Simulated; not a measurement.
# Cu3VSe4, r2SCAN: a self-consistent calculation at fixed positions

Program: an electronic-structure code (development build), plane waves with its own PAW datasets. The cell is strained, with displaced atoms. It was generated, and needn't be a real material.

## Input

Lengths are in Å, energies in eV and positions fractional. Keys for the starting density, mixing and convergence are left out.

```yaml
crystal:
  lattice:
    - [5.632085, -0.026278, -0.083326]
    - [-0.026278, 5.767046, -0.004879]
    - [-0.083326, -0.004879, 5.562612]
  atoms:
    - { symbol: Cu, position: [0.968384, 0.537076, 0.533795] }
    - { symbol: Cu, position: [0.526543, 0.991999, 0.460761] }
    - { symbol: Cu, position: [0.463728, 0.481469, 0.965492] }
    - { symbol: V, position: [0.501464, 0.478028, 0.54594] }
    - { symbol: Se, position: [0.252968, 0.248995, 0.264914] }
    - { symbol: Se, position: [0.286269, 0.757815, 0.736285] }
    - { symbol: Se, position: [0.773415, 0.737802, 0.246484] }
    - { symbol: Se, position: [0.7437, 0.245325, 0.705537] }
kpoints:
  mp_grid: { grid: [3, 3, 3], shift: [0.0, 0.0, 0.5] }
magnetization:
  spin_polarized: false
scf:
  occupations: { method: fermi_dirac, width: 0.0393 }
  lower_state_search: "off"
hamiltonian:
  pseudopotentials: { kind: paw }
  xc: r2scan
basis:
  ecutwfc: 500
```

## Result

- Free energy: -44725.9270 eV per cell, -5590.7409 eV per atom (its zero depends on the PAW datasets)
- Energy extrapolated to zero smearing: -44725.9270 eV per cell
- Valence electrons: 134
- k-points at the start of the run: 14
- Spin: not polarised

Electrons near each atom are the smooth valence density's integral over a sphere (radii in Å: Cu 1.40, V 1.40, Se 1.40). The spheres may overlap, only waves up to 11 Å⁻¹ are summed, and the values aren't ionic charges.

| Atom | Electrons |
|---|---|
| Cu 1 | 18.75 |
| Cu 2 | 18.71 |
| Cu 3 | 18.67 |
| V 4 | 12.67 |
| Se 5 | 15.07 |
| Se 6 | 15.26 |
| Se 7 | 15.07 |
| Se 8 | 15.44 |

Long-wave Fourier components of the smooth valence density, as its integral over the cell times exp(-iG·r), in electrons:

| h k l | d, Å | Re | Im |
|---|---|---|---|
| 0 1 0 | 5.767 | -27.9 | 1.32 |
| 1 0 0 | 5.630 | -30.1 | 2.71 |
| 0 0 1 | 5.561 | -33.6 | 5.71 |
| 1 -1 0 | 4.047 | -4.76 | -3.98 |
| 1 0 -1 | 4.017 | -6.33 | -6.39 |
| 1 1 0 | 4.010 | -7.74 | 7.62 |
| 0 1 -1 | 4.007 | -6.58 | 10.6 |
| 0 1 1 | 3.999 | -7.02 | -12.8 |
| 1 0 1 | 3.899 | -4.75 | -14.2 |
| 1 -1 -1 | 3.304 | 40.0 | 44.4 |
| 1 1 -1 | 3.288 | 29.4 | -49.4 |
| 1 -1 1 | 3.242 | 34.6 | -32.4 |
| 1 1 1 | 3.218 | 33.5 | 52.2 |
| 0 2 0 | 2.883 | 6.47 | -0.81 |

This state isn't known to be the ground state.
